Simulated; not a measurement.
# DyBr3Rb, r2SCAN +U with spin-orbit coupling: a self-consistent calculation at fixed positions

Program: an electronic-structure code (development build), plane waves with its own PAW datasets. The cell is a known structure type with other elements put in, at an estimated volume. It was generated, and needn't be a real material.

## Input

Lengths are in Å, energies in eV and positions fractional. Keys for the starting density, mixing and convergence are left out.

```yaml
crystal:
  lattice:
    - [5.79761805, 0.0, 0.0]
    - [0.0, 5.79761805, 0.0]
    - [0.0, 0.0, 5.79761805]
  atoms:
    - { symbol: Dy, position: [0.0, 0.0, 0.0] }
    - { symbol: Br, position: [0.5, 0.0, 0.0] }
    - { symbol: Br, position: [0.0, 0.5, 0.0] }
    - { symbol: Br, position: [0.0, 0.0, 0.5] }
    - { symbol: Rb, position: [0.5, 0.5, 0.5] }
kpoints:
  mp_grid: { grid: [3, 3, 3], shift: [0.5, 0.5, 0.5] }
magnetization:
  noncollinear: true
  spin_orbit: true
scf:
  occupations: { method: fermi_dirac }
hamiltonian:
  pseudopotentials: { kind: paw_fr }
  xc: r2scan
  hubbard:
    projectors: all-electron-ortho-atomic
    sites: [{ species: Dy, l: f, u_eff: 4.33 }]
    double_counting: amf
basis:
  ecutwfc: 500
```

## Result

- Free energy: -22251.7358 eV per cell, -4450.3472 eV per atom (its zero depends on the PAW datasets)
- Energy extrapolated to zero smearing: -22251.7342 eV per cell
- Valence electrons: 50
- k-points at the start of the run: 14 (the crystal's symmetry wasn't imposed)
- Spin: spinor wavefunctions, with every site's spin moment under 0.01 μB

Electrons near each atom are the smooth valence density's integral over a sphere (radii in Å: Dy 1.40, Br 1.40, Rb 1.40). The spheres may overlap, only waves up to 11 Å⁻¹ are summed, and the values aren't ionic charges.

| Atom | Electrons |
|---|---|
| Dy 1 | 17.93 |
| Br 2 | 6.14 |
| Br 3 | 6.14 |
| Br 4 | 6.14 |
| Rb 5 | 7.41 |

Eigenvalues of the Hubbard occupation matrices (spin and orbital together):

- Dy 1 4f: 0.00 0.00 0.00 0.00 0.99 0.99 1.00 1.00 1.00 1.00 1.00 1.00 1.00 1.00

Long-wave Fourier components of the smooth valence density, as its integral over the cell times exp(-iG·r), in electrons:

| h k l | d, Å | Re | Im |
|---|---|---|---|
| 0 0 1 | 5.798 | 15.9 | 0.00 |
| 0 1 0 | 5.798 | 15.9 | 0.00 |
| 1 0 0 | 5.798 | 15.9 | 0.00 |
| 0 1 1 | 4.099 | 16.3 | 0.00 |
| 0 1 -1 | 4.099 | 16.3 | 0.00 |
| 1 0 1 | 4.099 | 16.3 | 0.00 |
| 1 0 -1 | 4.099 | 16.3 | 0.00 |
| 1 1 0 | 4.099 | 16.3 | 0.00 |
| 1 -1 0 | 4.099 | 16.3 | 0.00 |
| 1 1 1 | 3.347 | -1.46 | 0.00 |
| 1 1 -1 | 3.347 | -1.45 | 0.00 |
| 1 -1 1 | 3.347 | -1.45 | 0.00 |
| 1 -1 -1 | 3.347 | -1.46 | 0.00 |
| 0 0 2 | 2.899 | 24.6 | 0.00 |

A later search on this cell and these settings reached a state 492 meV per atom lower, so the state above isn't the ground state. An open f shell has many self-consistent states, and a run often ends in a higher one.
